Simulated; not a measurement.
# Au2Br6Cs2, a composed functional: a self-consistent calculation at fixed positions

Program: an electronic-structure code (development build), plane waves with its own PAW datasets. The cell is a slab in vacuum. It was generated, and needn't be a real material.

## Input

Lengths are in Å, energies in eV and positions fractional. Keys for the starting density, mixing and convergence are left out.

```yaml
crystal:
  lattice:
    - [7.763249, 0.0, 0.0]
    - [0.075052, -8.04729, 0.0]
    - [0.0, 0.0, 20.29486454]
  atoms:
    - { symbol: Au, position: [0.37811, 0.394195, 0.58117484] }
    - { symbol: Au, position: [0.879164, 0.886731, 0.57967912] }
    - { symbol: Br, position: [0.601015, 0.609579, 0.57912551] }
    - { symbol: Br, position: [0.155498, 0.617043, 0.57908722] }
    - { symbol: Br, position: [0.15529, 0.173671, 0.57774068] }
    - { symbol: Br, position: [0.607017, 0.162599, 0.57740245] }
    - { symbol: Br, position: [0.887561, 0.891683, 0.45718637] }
    - { symbol: Br, position: [0.395115, 0.394157, 0.41882517] }
    - { symbol: Cs, position: [0.390449, 0.890959, 0.43618499] }
    - { symbol: Cs, position: [0.886995, 0.390293, 0.43856696] }
kpoints:
  mp_grid: { grid: [3, 3, 1], shift: [0.0, 0.5, 0.0] }
magnetization:
  spin_polarized: false
scf:
  occupations: { method: fermi_dirac }
  lower_state_search: "off"
hamiltonian:
  pseudopotentials: { kind: paw }
  xc: { exchange: r2scan, correlation: pbe }
efield:
  axis: 3
  dipole_correction: true
  amplitude: 0.016
basis:
  ecutwfc: 500
```

## Result

- Free energy: -54456.6322 eV per cell, -5445.6632 eV per atom (its zero depends on the PAW datasets)
- Energy extrapolated to zero smearing: -54456.6215 eV per cell
- Valence electrons: 98
- k-points at the start of the run: 5
- Spin: not polarised

Electrons near each atom are the smooth valence density's integral over a sphere (radii in Å: Au 1.40, Br 1.40, Cs 1.40). The spheres may overlap, only waves up to 11 Å⁻¹ are summed, and the values aren't ionic charges.

| Atom | Electrons |
|---|---|
| Au 1 | 17.77 |
| Au 2 | 17.58 |
| Br 3 | 6.11 |
| Br 4 | 6.10 |
| Br 5 | 6.09 |
| Br 6 | 6.06 |
| Br 7 | 6.12 |
| Br 8 | 6.09 |
| Cs 9 | 6.68 |
| Cs 10 | 6.68 |

Long-wave Fourier components of the smooth valence density, as its integral over the cell times exp(-iG·r), in electrons:

| h k l | d, Å | Re | Im |
|---|---|---|---|
| 0 0 1 | 20.295 | -85.9 | 19.4 |
| 0 0 2 | 10.147 | 54.0 | -32.1 |
| 0 1 0 | 8.047 | -4.13 | -2.25 |
| 1 0 0 | 7.763 | -3.35 | -2.65 |
| 0 1 1 | 7.481 | 3.13 | 0.72 |
| 0 1 -1 | 7.481 | 2.89 | 2.40 |
| 1 0 1 | 7.251 | 2.88 | 1.73 |
| 1 0 -1 | 7.251 | 1.79 | 1.86 |
| 0 0 3 | 6.765 | -13.9 | 34.3 |
| 0 1 2 | 6.305 | -0.59 | 1.67 |
| 0 1 -2 | 6.305 | 0.14 | -1.41 |
| 1 0 2 | 6.166 | -0.89 | 0.62 |
| 1 0 -2 | 6.166 | 1.25 | 0.01 |
| 1 1 0 | 5.613 | 4.18 | 31.5 |

This state isn't known to be the ground state.
